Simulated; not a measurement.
# BBaF6, PBE: a self-consistent calculation at fixed positions

Program: an electronic-structure code (development build), plane waves with its own PAW datasets. The cell is a known structure type with other elements put in, then strained and with its atoms displaced. It was generated, and needn't be a real material.

## Input

Lengths are in Å, energies in eV and positions fractional. Keys for the starting density, mixing and convergence are left out.

```yaml
crystal:
  lattice:
    - [4.508979, 0.059731, -0.023417]
    - [-0.566037, 4.593056, 0.008934]
    - [-0.657602, -0.743364, 4.322169]
  atoms:
    - { symbol: B, position: [0.970727, 0.988864, 0.995226] }
    - { symbol: Ba, position: [0.523332, 0.4992, 0.500664] }
    - { symbol: F, position: [0.74812, 0.801366, 0.097093] }
    - { symbol: F, position: [0.073761, 0.749411, 0.73477] }
    - { symbol: F, position: [0.784368, 0.09285, 0.739403] }
    - { symbol: F, position: [0.281877, 0.252929, 0.905187] }
    - { symbol: F, position: [0.282721, 0.906008, 0.283096] }
    - { symbol: F, position: [0.908159, 0.271046, 0.252001] }
kpoints:
  mp_grid: { grid: [4, 4, 4], shift: [0.5, 0.5, 0.0] }
magnetization:
  spin_polarized: false
scf:
  occupations: { method: fermi_dirac }
  lower_state_search: "off"
hamiltonian:
  pseudopotentials: { kind: paw }
  xc: pbe
basis:
  ecutwfc: 420
```

## Result

- Free energy: -10958.6046 eV per cell, -1369.8256 eV per atom (its zero depends on the PAW datasets)
- Energy extrapolated to zero smearing: -10958.5046 eV per cell
- Valence electrons: 55
- k-points at the start of the run: 32
- Spin: not polarised

Electrons near each atom are the smooth valence density's integral over a sphere (radii in Å: B 1.15, Ba 1.40, F 0.96). The spheres may overlap, only waves up to 11 Å⁻¹ are summed, and the values aren't ionic charges.

| Atom | Electrons |
|---|---|
| B 1 | 4.25 |
| Ba 2 | 7.43 |
| F 3 | 6.82 |
| F 4 | 6.70 |
| F 5 | 6.78 |
| F 6 | 6.62 |
| F 7 | 6.63 |
| F 8 | 6.71 |

Long-wave Fourier components of the smooth valence density, as its integral over the cell times exp(-iG·r), in electrons:

| h k l | d, Å | Re | Im |
|---|---|---|---|
| 0 1 0 | 4.536 | 7.33 | -0.16 |
| 1 0 0 | 4.414 | 5.55 | 1.86 |
| 0 0 1 | 4.320 | 3.88 | 0.08 |
| 0 1 -1 | 3.426 | 4.45 | -0.88 |
| 1 -1 0 | 3.401 | 4.01 | 0.94 |
| 1 0 -1 | 3.398 | 2.99 | -1.41 |
| 1 1 0 | 2.969 | 4.51 | 1.36 |
| 0 1 1 | 2.897 | 5.41 | -1.23 |
| 1 0 1 | 2.849 | 3.68 | 2.62 |
| 1 1 -1 | 2.755 | 6.13 | 1.41 |
| 1 -1 -1 | 2.685 | 5.66 | -0.95 |
| 1 -1 1 | 2.660 | 8.93 | 4.80 |
| 0 2 0 | 2.268 | -11.2 | 4.15 |
| 1 1 1 | 2.223 | -23.6 | 4.27 |

This state isn't known to be the ground state.
